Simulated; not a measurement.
# Na3CaO4Pt2, a composed functional: a self-consistent calculation at fixed positions

Program: an electronic-structure code (development build), plane waves with its own PAW datasets. The cell is a crystal's, with a point defect. It was generated, and needn't be a real material.

## Input

Lengths are in Å, energies in eV and positions fractional. Keys for the starting density, mixing and convergence are left out.

```yaml
crystal:
  lattice:
    - [-2.297773, 1.578049, 5.060675]
    - [4.637892, 0.003679, 0.019053]
    - [0.005006, 6.25272, 0.021741]
  atoms:
    - { symbol: Na, position: [0.65395, 0.327345, 0.833895] }
    - { symbol: Na, position: [0.647806, 0.345478, 0.333917] }
    - { symbol: Ca, position: [0.387464, 0.665543, 0.640912] }
    - { symbol: Na, position: [0.341825, 0.662861, 0.203054] }
    - { symbol: O, position: [0.69644, 0.843062, 0.345206] }
    - { symbol: O, position: [0.732464, 0.856695, 0.858784] }
    - { symbol: O, position: [0.288328, 0.146999, 0.182598] }
    - { symbol: O, position: [0.285643, 0.138157, 0.675916] }
    - { symbol: Pt, position: [0.977596, 0.007748, 0.997666] }
    - { symbol: Pt, position: [0.003256, 0.99436, 0.497421] }
kpoints:
  mp_grid: { grid: [4, 4, 3], shift: [0.5, 0.0, 0.0] }
magnetization:
  spin_polarized: false
scf:
  occupations: { method: fermi_dirac }
  lower_state_search: "off"
hamiltonian:
  pseudopotentials: { kind: paw }
  xc: { exchange: r2scan, correlation: pbe }
total_charge: 1
basis:
  ecutwfc: 500
```

## Result

- Free energy: -33642.8012 eV per cell, -3364.2801 eV per atom (its zero depends on the PAW datasets)
- Energy extrapolated to zero smearing: -33642.8009 eV per cell
- Valence electrons: 96
- k-points at the start of the run: 24
- Spin: not polarised

Electrons near each atom are the smooth valence density's integral over a sphere (radii in Å: Na 1.40, Ca 1.40, O 0.95, Pt 1.40). The spheres may overlap, only waves up to 11 Å⁻¹ are summed, and the values aren't ionic charges.

| Atom | Electrons |
|---|---|
| Na 1 | 8.34 |
| Na 2 | 8.41 |
| Ca 3 | 8.61 |
| Na 4 | 8.40 |
| O 5 | 5.69 |
| O 6 | 5.80 |
| O 7 | 5.61 |
| O 8 | 5.66 |
| Pt 9 | 17.23 |
| Pt 10 | 16.89 |

Long-wave Fourier components of the smooth valence density, as its integral over the cell times exp(-iG·r), in electrons:

| h k l | d, Å | Re | Im |
|---|---|---|---|
| 0 0 1 | 5.963 | -2.63 | -1.90 |
| 1 0 0 | 5.065 | 5.18 | 2.83 |
| 1 0 1 | 4.603 | 0.27 | 5.21 |
| 0 1 0 | 4.230 | 24.9 | -0.26 |
| 1 -1 0 | 4.204 | 30.0 | 1.36 |
| 0 1 1 | 3.673 | 3.57 | -1.03 |
| 1 -1 1 | 3.659 | 0.94 | 2.53 |
| 1 0 -1 | 3.390 | 5.19 | 2.19 |
| 0 1 -1 | 3.263 | -0.80 | -4.54 |
| 1 -1 -1 | 3.249 | -1.98 | 0.02 |
| 1 0 2 | 2.993 | -0.05 | 4.22 |
| 0 0 2 | 2.982 | 0.25 | 4.61 |
| 1 1 1 | 2.758 | -1.14 | 1.42 |
| 1 1 0 | 2.740 | 28.4 | -0.18 |

This state isn't known to be the ground state.
